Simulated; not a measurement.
# O6Ti2Co2, r2SCAN: a self-consistent calculation at fixed positions

Program: an electronic-structure code (development build), plane waves with its own PAW datasets. The cell is a slab in vacuum. It was generated, and needn't be a real material.

## Input

Lengths are in Å, energies in eV and positions fractional. Keys for the starting density, mixing and convergence are left out.

```yaml
crystal:
  lattice:
    - [5.209017, 0.0, 0.0]
    - [0.211486, 5.612358, 0.0]
    - [0.0, 0.0, 19.54439564]
  atoms:
    - { symbol: O, position: [0.423736, 0.081457, 0.56509272] }
    - { symbol: O, position: [0.809057, 0.948921, 0.49890654] }
    - { symbol: O, position: [0.349014, 0.827579, 0.45104834] }
    - { symbol: O, position: [0.146269, 0.32793, 0.43490728] }
    - { symbol: O, position: [0.70849, 0.460065, 0.50018054] }
    - { symbol: O, position: [0.188481, 0.572474, 0.56033479] }
    - { symbol: Ti, position: [0.542222, 0.741389, 0.54630171] }
    - { symbol: Ti, position: [0.007881, 0.691988, 0.45932178] }
    - { symbol: Co, position: [0.519426, 0.219602, 0.45858908] }
    - { symbol: Co, position: [0.045, 0.237133, 0.5449626] }
kpoints:
  mp_grid: { grid: [4, 3, 1], shift: [0.5, 0.5, 0.0] }
magnetization:
  spin_polarized: false
scf:
  occupations: { method: fermi_dirac }
  lower_state_search: "off"
hamiltonian:
  pseudopotentials: { kind: paw }
  xc: r2scan
efield:
  axis: 3
  dipole_correction: true
basis:
  ecutwfc: 500
```

## Result

- Free energy: -18679.9095 eV per cell, -1867.9909 eV per atom (its zero depends on the PAW datasets)
- Energy extrapolated to zero smearing: -18679.7660 eV per cell
- Valence electrons: 94
- k-points at the start of the run: 6
- Spin: not polarised

Electrons near each atom are the smooth valence density's integral over a sphere (radii in Å: O 0.95, Ti 1.40, Co 1.39). The spheres may overlap, only waves up to 11 Å⁻¹ are summed, and the values aren't ionic charges.

| Atom | Electrons |
|---|---|
| O 1 | 5.53 |
| O 2 | 5.69 |
| O 3 | 5.58 |
| O 4 | 5.50 |
| O 5 | 5.70 |
| O 6 | 5.55 |
| Ti 7 | 11.02 |
| Ti 8 | 11.03 |
| Co 9 | 16.31 |
| Co 10 | 16.05 |

Long-wave Fourier components of the smooth valence density, as the integral over the cell of the density times exp(-iG·r), in electrons:

| h k l | d, Å | Re | Im |
|---|---|---|---|
| 0 0 1 | 19.544 | -89.3 | 1.13 |
| 0 0 2 | 9.772 | 76.1 | -1.88 |
| 0 0 3 | 6.515 | -56.9 | 2.00 |
| 0 1 0 | 5.612 | -0.17 | -11.2 |
| 0 1 1 | 5.394 | -0.27 | 11.2 |
| 0 1 -1 | 5.394 | 0.52 | 9.90 |
| 1 0 0 | 5.205 | -2.36 | -6.89 |
| 1 0 1 | 5.030 | 2.83 | 6.88 |
| 1 0 -1 | 5.030 | 1.55 | 4.29 |
| 0 0 4 | 4.886 | 35.0 | -1.41 |
| 0 1 2 | 4.867 | 0.61 | -9.70 |
| 0 1 -2 | 4.867 | -0.61 | -7.57 |
| 1 0 2 | 4.594 | -2.92 | -4.78 |
| 1 0 -2 | 4.594 | -0.54 | 0.75 |

This state isn't known to be the ground state. Spin polarisation was switched off, and a magnetic state may lie much lower.
